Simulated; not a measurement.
# Cl6PtK2, PBEsol with spin-orbit coupling: a self-consistent calculation at fixed positions

Program: an electronic-structure code (development build), plane waves with its own PAW datasets. The cell is a known structure type with other elements put in, at an estimated volume. It was generated, and needn't be a real material.

## Input

Lengths are in Å, energies in eV and positions fractional. Keys for the starting density, mixing and convergence are left out.

```yaml
crystal:
  lattice:
    - [6.854462, 0.0, 0.0]
    - [-3.427231, 5.936142, 0.0]
    - [0.0, 0.0, 5.52165]
  atoms:
    - { symbol: Cl, position: [0.15, 0.85, 0.25] }
    - { symbol: Cl, position: [0.15, 0.3, 0.25] }
    - { symbol: Cl, position: [0.7, 0.85, 0.25] }
    - { symbol: Cl, position: [0.85, 0.15, 0.75] }
    - { symbol: Cl, position: [0.3, 0.15, 0.75] }
    - { symbol: Cl, position: [0.85, 0.7, 0.75] }
    - { symbol: Pt, position: [0.0, 0.0, 0.0] }
    - { symbol: K, position: [0.3333, 0.6667, 0.74] }
    - { symbol: K, position: [0.6667, 0.3333, 0.26] }
kpoints:
  mp_grid: { grid: [3, 3, 3], shift: [0.0, 0.0, 0.0] }
magnetization:
  noncollinear: true
  spin_orbit: true
scf:
  occupations: { method: fermi_dirac }
hamiltonian:
  pseudopotentials: { kind: paw_fr }
  xc: pbesol
basis:
  ecutwfc: 420
```

## Result

- Free energy: -21824.7360 eV per cell, -2424.9707 eV per atom (its zero depends on the PAW datasets)
- Energy extrapolated to zero smearing: -21824.7360 eV per cell
- Valence electrons: 78
- k-points at the start of the run: 10
- Spin: spinor wavefunctions, with every site's spin moment under 0.01 μB

Electrons near each atom are the smooth valence density's integral over a sphere (radii in Å: Cl 1.28, Pt 1.40, K 1.40). The spheres may overlap, only waves up to 11 Å⁻¹ are summed, and the values aren't ionic charges.

| Atom | Electrons |
|---|---|
| Cl 1 | 6.29 |
| Cl 2 | 6.29 |
| Cl 3 | 6.29 |
| Cl 4 | 6.29 |
| Cl 5 | 6.29 |
| Cl 6 | 6.29 |
| Pt 7 | 17.51 |
| K 8 | 7.79 |
| K 9 | 7.79 |

Long-wave Fourier components of the smooth valence density, as the integral over the cell of the density times exp(-iG·r), in electrons:

| h k l | d, Å | Re | Im |
|---|---|---|---|
| 0 1 0 | 5.936 | 18.3 | 0.00 |
| 1 0 0 | 5.936 | 18.3 | 0.00 |
| 1 -1 0 | 5.936 | 18.3 | 0.00 |
| 0 0 1 | 5.522 | 14.3 | 0.00 |
| 0 1 1 | 4.043 | 9.07 | 0.00 |
| 0 1 -1 | 4.043 | 17.8 | 0.00 |
| 1 0 1 | 4.043 | 17.8 | 0.00 |
| 1 0 -1 | 4.043 | 9.07 | 0.00 |
| 1 -1 1 | 4.043 | 9.07 | 0.00 |
| 1 -1 -1 | 4.043 | 17.8 | 0.00 |
| 1 1 0 | 3.427 | 15.5 | 0.00 |
| 1 -2 0 | 3.427 | 15.5 | 0.00 |
| 2 -1 0 | 3.427 | 15.5 | 0.00 |
| 0 2 0 | 2.968 | -4.23 | 0.00 |

This state isn't known to be the ground state.
